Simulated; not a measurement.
# Ag3InO3, PBE: a self-consistent calculation at fixed positions

Program: an electronic-structure code (development build), plane waves with its own PAW datasets. The cell is disordered. It was generated, and needn't be a real material.

## Input

Lengths are in Å, energies in eV and positions fractional. Keys for the starting density, mixing and convergence are left out.

```yaml
crystal:
  lattice:
    - [5.424645, 0.818896, -0.701316]
    - [0.015958, 4.085535, -0.320625]
    - [0.368642, 0.466559, 5.459518]
  atoms:
    - { symbol: Ag, position: [0.321511, 0.397217, 0.740811] }
    - { symbol: Ag, position: [0.800567, 0.592514, 0.861705] }
    - { symbol: Ag, position: [0.114489, 0.0103, 0.111636] }
    - { symbol: In, position: [0.595611, 0.202614, 0.232595] }
    - { symbol: O, position: [0.321994, 0.899102, 0.50748] }
    - { symbol: O, position: [0.817788, 0.09057, 0.622071] }
    - { symbol: O, position: [0.856385, 0.605612, 0.418931] }
kpoints:
  mp_grid: { grid: [4, 5, 4], shift: [0.0, 0.0, 0.0] }
magnetization:
  spin_polarized: false
scf:
  occupations: { method: fermi_dirac }
  lower_state_search: "off"
hamiltonian:
  pseudopotentials: { kind: paw }
  xc: pbe
basis:
  ecutwfc: 420
```

## Result

- Free energy: -30062.0988 eV per cell, -4294.5855 eV per atom (its zero depends on the PAW datasets)
- Energy extrapolated to zero smearing: -30061.9973 eV per cell
- Valence electrons: 88
- k-points at the start of the run: 42
- Spin: not polarised

Electrons near each atom are the smooth valence density's integral over a sphere (radii in Å: Ag 1.40, In 1.40, O 0.95). The spheres may overlap, only waves up to 11 Å⁻¹ are summed, and the values aren't ionic charges.

| Atom | Electrons |
|---|---|
| Ag 1 | 17.83 |
| Ag 2 | 17.86 |
| Ag 3 | 17.84 |
| In 4 | 11.20 |
| O 5 | 5.36 |
| O 6 | 5.31 |
| O 7 | 5.28 |

Long-wave Fourier components of the smooth valence density, as its integral over the cell times exp(-iG·r), in electrons:

| h k l | d, Å | Re | Im |
|---|---|---|---|
| 0 0 1 | 5.485 | 9.16 | 9.35 |
| 1 0 0 | 5.452 | 4.97 | 0.24 |
| 0 1 0 | 4.044 | -2.36 | -7.19 |
| 1 0 -1 | 3.966 | 8.57 | 3.58 |
| 1 0 1 | 3.774 | 9.13 | -2.04 |
| 1 1 0 | 3.533 | -1.01 | -0.08 |
| 0 1 1 | 3.279 | -2.31 | -25.3 |
| 0 1 -1 | 3.232 | 3.06 | 25.3 |
| 1 -1 0 | 3.022 | 14.1 | -21.0 |
| 1 1 -1 | 2.996 | 8.09 | 5.04 |
| 1 1 1 | 2.945 | -5.84 | -21.1 |
| 0 0 2 | 2.743 | -11.8 | -3.82 |
| 2 0 0 | 2.726 | -18.7 | 8.21 |
| 1 -1 -1 | 2.691 | 22.1 | -22.3 |

This state isn't known to be the ground state.
